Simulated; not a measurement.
# CdCu4ErH, PBE: a self-consistent calculation at fixed positions

Program: an electronic-structure code (development build), plane waves with its own PAW datasets. The cell is a crystal's, with a point defect. It was generated, and needn't be a real material.

## Input

Lengths are in Å, energies in eV and positions fractional. Keys for the starting density, mixing and convergence are left out.

```yaml
crystal:
  lattice:
    - [0.078866, 3.737076, 3.486726]
    - [3.435464, 0.136299, 3.429293]
    - [3.635641, 3.87982, -0.063878]
  atoms:
    - { symbol: Cd, position: [0.973991, 0.002383, 0.025525] }
    - { symbol: Cu, position: [0.372732, 0.345038, 0.374444] }
    - { symbol: Cu, position: [0.912771, 0.317759, 0.372991] }
    - { symbol: Cu, position: [0.36741, 0.361146, 0.878573] }
    - { symbol: Cu, position: [0.401742, 0.88224, 0.360387] }
    - { symbol: Er, position: [0.794033, 0.706, 0.783311] }
    - { symbol: H, position: [0.27218, 0.192283, 0.802262] }
kpoints:
  mp_grid: { grid: [5, 5, 4], shift: [0.5, 0.0, 0.0] }
magnetization:
  spin_polarized: false
scf:
  occupations: { method: fermi_dirac }
  lower_state_search: "off"
hamiltonian:
  pseudopotentials: { kind: paw }
  xc: pbe
basis:
  ecutwfc: 420
```

## Result

- Free energy: -46856.5902 eV per cell, -6693.7986 eV per atom (its zero depends on the PAW datasets)
- Energy extrapolated to zero smearing: -46856.2991 eV per cell
- Valence electrons: 119
- k-points at the start of the run: 51
- Spin: not polarised

Electrons near each atom are the smooth valence density's integral over a sphere (radii in Å: Cd 1.40, Cu 1.40, Er 1.40, H 0.66). The spheres may overlap, only waves up to 11 Å⁻¹ are summed, and the values aren't ionic charges.

| Atom | Electrons |
|---|---|
| Cd 1 | 19.05 |
| Cu 2 | 18.84 |
| Cu 3 | 18.78 |
| Cu 4 | 19.06 |
| Cu 5 | 18.87 |
| Er 6 | 20.15 |
| H 7 | 0.83 |

Long-wave Fourier components of the smooth valence density, as its integral over the cell times exp(-iG·r), in electrons:

| h k l | d, Å | Re | Im |
|---|---|---|---|
| 0 0 1 | 4.276 | -1.93 | -9.58 |
| 1 1 1 | 4.170 | -9.94 | 6.22 |
| 1 0 0 | 4.063 | -1.44 | -6.37 |
| 0 1 0 | 3.970 | -2.90 | -14.2 |
| 1 0 1 | 3.732 | -0.85 | 7.80 |
| 1 1 0 | 3.488 | -8.60 | 2.04 |
| 0 1 1 | 3.487 | -7.53 | -4.91 |
| 1 1 2 | 2.652 | 25.0 | -10.3 |
| 2 1 1 | 2.549 | 22.3 | -7.32 |
| 0 1 -1 | 2.548 | 21.9 | 14.8 |
| 1 0 -1 | 2.510 | 23.3 | 1.83 |
| 1 -1 0 | 2.455 | 24.6 | 1.36 |
| 1 2 1 | 2.425 | 22.5 | 6.34 |
| 1 0 2 | 2.280 | 23.4 | -25.9 |

This state isn't known to be the ground state.
